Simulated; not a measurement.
# As2Ge3, PBE0: a self-consistent calculation at fixed positions

Program: an electronic-structure code (development build), plane waves with its own PAW datasets. The cell is a known structure type with other elements put in, at an estimated volume. It was generated, and needn't be a real material.

## Input

Lengths are in Å, energies in eV and positions fractional. Keys for the starting density, mixing and convergence are left out.

```yaml
crystal:
  lattice:
    - [3.638468, 0.0, 0.0]
    - [-1.819234, 3.151008, 0.0]
    - [-1.819234, 1.050336, 8.54969]
  atoms:
    - { symbol: As, position: [0.6, 0.4, 0.8] }
    - { symbol: As, position: [0.4, 0.6, 0.2] }
    - { symbol: Ge, position: [0.789, 0.211, 0.367] }
    - { symbol: Ge, position: [0.211, 0.789, 0.633] }
    - { symbol: Ge, position: [0.0, 0.0, 0.0] }
kpoints:
  mp_grid: { grid: [4, 4, 1], shift: [0, 0, 0] }
magnetization:
  spin_polarized: false
scf:
  occupations: { method: gaussian, width: 0.0409 }
hamiltonian:
  pseudopotentials: { kind: paw }
  xc: pbe0
basis:
  ecutwfc: 420
```

## Result

The hybrid ran on the mesh above. Its free energy and density were then corrected to a 6×6×2 mesh, by adding the change that a PBE run showed between the two meshes.

- Free energy: -22600.8594 eV per cell, -4520.1719 eV per atom (its zero depends on the PAW datasets)
- Valence electrons: 72
- k-points at the start of the run: 7
- Spin: not polarised

Electrons near each atom are the smooth valence density's integral over a sphere (radii in Å: As 1.40, Ge 1.40). The spheres may overlap, only waves up to 11 Å⁻¹ are summed, and the values aren't ionic charges.

| Atom | Electrons |
|---|---|
| As 1 | 14.26 |
| As 2 | 14.26 |
| Ge 3 | 12.83 |
| Ge 4 | 12.83 |
| Ge 5 | 12.77 |

Long-wave Fourier components of the smooth valence density, as its integral over the cell times exp(-iG·r), in electrons:

| h k l | d, Å | Re | Im |
|---|---|---|---|
| 0 0 1 | 8.550 | 4.22 | 0.00 |
| 0 0 2 | 4.275 | -10.5 | 0.00 |
| 0 1 0 | 3.127 | -2.10 | 0.00 |
| 1 0 0 | 3.127 | -2.10 | 0.00 |
| 1 -1 -1 | 3.127 | -2.10 | 0.00 |
| 0 1 1 | 3.060 | -1.16 | 0.00 |
| 1 0 -1 | 3.060 | -1.16 | 0.00 |
| 1 -1 0 | 3.060 | -1.16 | 0.00 |
| 0 0 3 | 2.850 | 8.62 | 0.00 |
| 0 1 -1 | 2.828 | 4.02 | 0.00 |
| 1 0 1 | 2.828 | 4.02 | 0.00 |
| 1 -1 -2 | 2.828 | 4.02 | 0.00 |
| 0 1 2 | 2.685 | 44.5 | 0.00 |
| 1 0 -2 | 2.685 | 44.5 | 0.00 |

This state isn't known to be the ground state.
